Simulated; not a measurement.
# Hf2Pd2K2S6, r2SCAN with spin-orbit coupling: a self-consistent calculation at fixed positions

Program: an electronic-structure code (development build), plane waves with its own PAW datasets. The cell is a known structure type with other elements put in, then strained and with its atoms displaced. It was generated, and needn't be a real material.

## Input

Lengths are in Å, energies in eV and positions fractional. Keys for the starting density, mixing and convergence are left out.

```yaml
crystal:
  lattice:
    - [-0.10551, 4.346926, 0.251021]
    - [7.598591, -2.351208, -0.171397]
    - [2.305361, -0.504705, -7.981458]
  atoms:
    - { symbol: Hf, position: [0.643481, 0.301262, 0.911019] }
    - { symbol: Hf, position: [0.389051, 0.704735, 0.117404] }
    - { symbol: Pd, position: [0.978482, 0.021046, 0.219404] }
    - { symbol: Pd, position: [0.034731, 0.990216, 0.757165] }
    - { symbol: K, position: [0.367781, 0.717924, 0.56193] }
    - { symbol: K, position: [0.625674, 0.280979, 0.421186] }
    - { symbol: S, position: [0.804867, 0.669705, 0.853338] }
    - { symbol: S, position: [0.13181, 0.300109, 0.137824] }
    - { symbol: S, position: [0.524185, 0.985646, 0.794421] }
    - { symbol: S, position: [0.475346, 0.010729, 0.193246] }
    - { symbol: S, position: [0.157335, 0.314315, 0.696588] }
    - { symbol: S, position: [0.864035, 0.704544, 0.307959] }
kpoints:
  mp_grid: { grid: [4, 3, 3], shift: [0.5, 0.5, 0.5] }
magnetization:
  noncollinear: true
  spin_orbit: true
scf:
  occupations: { method: fermi_dirac }
hamiltonian:
  pseudopotentials: { kind: paw_fr }
  xc: r2scan
basis:
  ecutwfc: 500
```

## Result

- Free energy: -53899.5670 eV per cell, -4491.6306 eV per atom (its zero depends on the PAW datasets)
- Energy extrapolated to zero smearing: -53899.4996 eV per cell
- Valence electrons: 142
- k-points at the start of the run: 18
- Spin: spinor wavefunctions, with every site's spin moment under 0.01 μB

Electrons near each atom are the smooth valence density's integral over a sphere (radii in Å: Hf 1.40, Pd 1.40, K 1.40, S 1.32). The spheres may overlap, only waves up to 11 Å⁻¹ are summed, and the values aren't ionic charges.

| Atom | Electrons |
|---|---|
| Hf 1 | 23.63 |
| Hf 2 | 23.65 |
| Pd 3 | 18.16 |
| Pd 4 | 17.75 |
| K 5 | 7.91 |
| K 6 | 7.87 |
| S 7 | 5.39 |
| S 8 | 5.78 |
| S 9 | 5.72 |
| S 10 | 5.84 |
| S 11 | 5.42 |
| S 12 | 5.54 |

Long-wave Fourier components of the smooth valence density, as its integral over the cell times exp(-iG·r), in electrons:

| h k l | d, Å | Re | Im |
|---|---|---|---|
| 0 0 1 | 7.928 | 34.1 | -3.43 |
| 0 1 0 | 7.236 | 18.4 | -0.99 |
| 0 1 1 | 6.297 | 15.4 | -3.69 |
| 0 1 -1 | 4.725 | -19.6 | -3.04 |
| 1 -1 0 | 4.157 | 1.79 | 1.87 |
| 1 0 0 | 4.126 | -8.33 | 2.07 |
| 1 -1 -1 | 4.008 | -28.3 | -0.39 |
| 0 1 2 | 3.979 | -1.67 | -10.1 |
| 0 0 2 | 3.964 | -21.7 | -5.44 |
| 0 2 1 | 3.708 | -28.8 | 6.31 |
| 1 0 -1 | 3.703 | -3.76 | 1.76 |
| 0 2 0 | 3.618 | -19.6 | -0.81 |
| 1 0 1 | 3.618 | -20.3 | 7.39 |
| 1 -1 1 | 3.424 | 13.9 | 0.70 |

This state isn't known to be the ground state.
